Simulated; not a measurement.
# Na2Ge2Al2, r2SCAN: a self-consistent calculation at fixed positions

Program: an electronic-structure code (development build), plane waves with its own PAW datasets. The cell is strained, with displaced atoms. It was generated, and needn't be a real material.

## Input

Lengths are in Å, energies in eV and positions fractional. Keys for the starting density, mixing and convergence are left out.

```yaml
crystal:
  lattice:
    - [4.196264, -0.031077, -0.031057]
    - [-0.031077, 4.225768, 0.083108]
    - [-0.055395, 0.148234, 7.299823]
  atoms:
    - { symbol: Na, position: [0.276617, 0.26511, 0.620213] }
    - { symbol: Na, position: [0.70354, 0.736978, 0.335393] }
    - { symbol: Ge, position: [0.236959, 0.253366, 0.237688] }
    - { symbol: Ge, position: [0.621546, 0.662923, 0.784112] }
    - { symbol: Al, position: [0.696923, 0.153752, 0.026492] }
    - { symbol: Al, position: [0.253012, 0.77177, 0.999446] }
kpoints:
  mp_grid: { grid: [4, 4, 3], shift: [0.5, 0.0, 0.0] }
magnetization:
  spin_polarized: false
scf:
  occupations: { method: fermi_dirac, width: 0.0169 }
  lower_state_search: "off"
hamiltonian:
  pseudopotentials: { kind: paw }
  xc: r2scan
basis:
  ecutwfc: 500
```

## Result

- Free energy: -12663.7162 eV per cell, -2110.6194 eV per atom (its zero depends on the PAW datasets)
- Energy extrapolated to zero smearing: -12663.7158 eV per cell
- Valence electrons: 52
- k-points at the start of the run: 24
- Spin: not polarised

Electrons near each atom are the smooth valence density's integral over a sphere (radii in Å: Na 1.40, Ge 1.40, Al 1.40). The spheres may overlap, only waves up to 11 Å⁻¹ are summed, and the values aren't ionic charges.

| Atom | Electrons |
|---|---|
| Na 1 | 8.34 |
| Na 2 | 8.32 |
| Ge 3 | 13.04 |
| Ge 4 | 13.06 |
| Al 5 | 2.10 |
| Al 6 | 2.20 |

Long-wave Fourier components of the smooth valence density, as the integral over the cell of the density times exp(-iG·r), in electrons:

| h k l | d, Å | Re | Im |
|---|---|---|---|
| 0 0 1 | 7.295 | -2.02 | -2.07 |
| 0 1 0 | 4.223 | -6.58 | -1.41 |
| 1 0 0 | 4.196 | -11.2 | -3.79 |
| 0 1 1 | 3.719 | -8.87 | -2.52 |
| 1 0 -1 | 3.660 | 7.17 | 9.85 |
| 0 0 2 | 3.647 | -21.7 | 1.68 |
| 1 0 1 | 3.614 | -7.20 | -5.15 |
| 0 1 -1 | 3.593 | 9.00 | 8.11 |
| 1 -1 0 | 2.998 | 31.3 | 4.51 |
| 1 1 0 | 2.955 | -23.5 | -10.4 |
| 0 1 2 | 2.816 | -11.8 | -3.33 |
| 1 -1 -1 | 2.811 | -6.13 | 1.73 |
| 1 0 -2 | 2.773 | 21.7 | 3.38 |
| 1 1 1 | 2.756 | 12.0 | 6.36 |

This state isn't known to be the ground state.
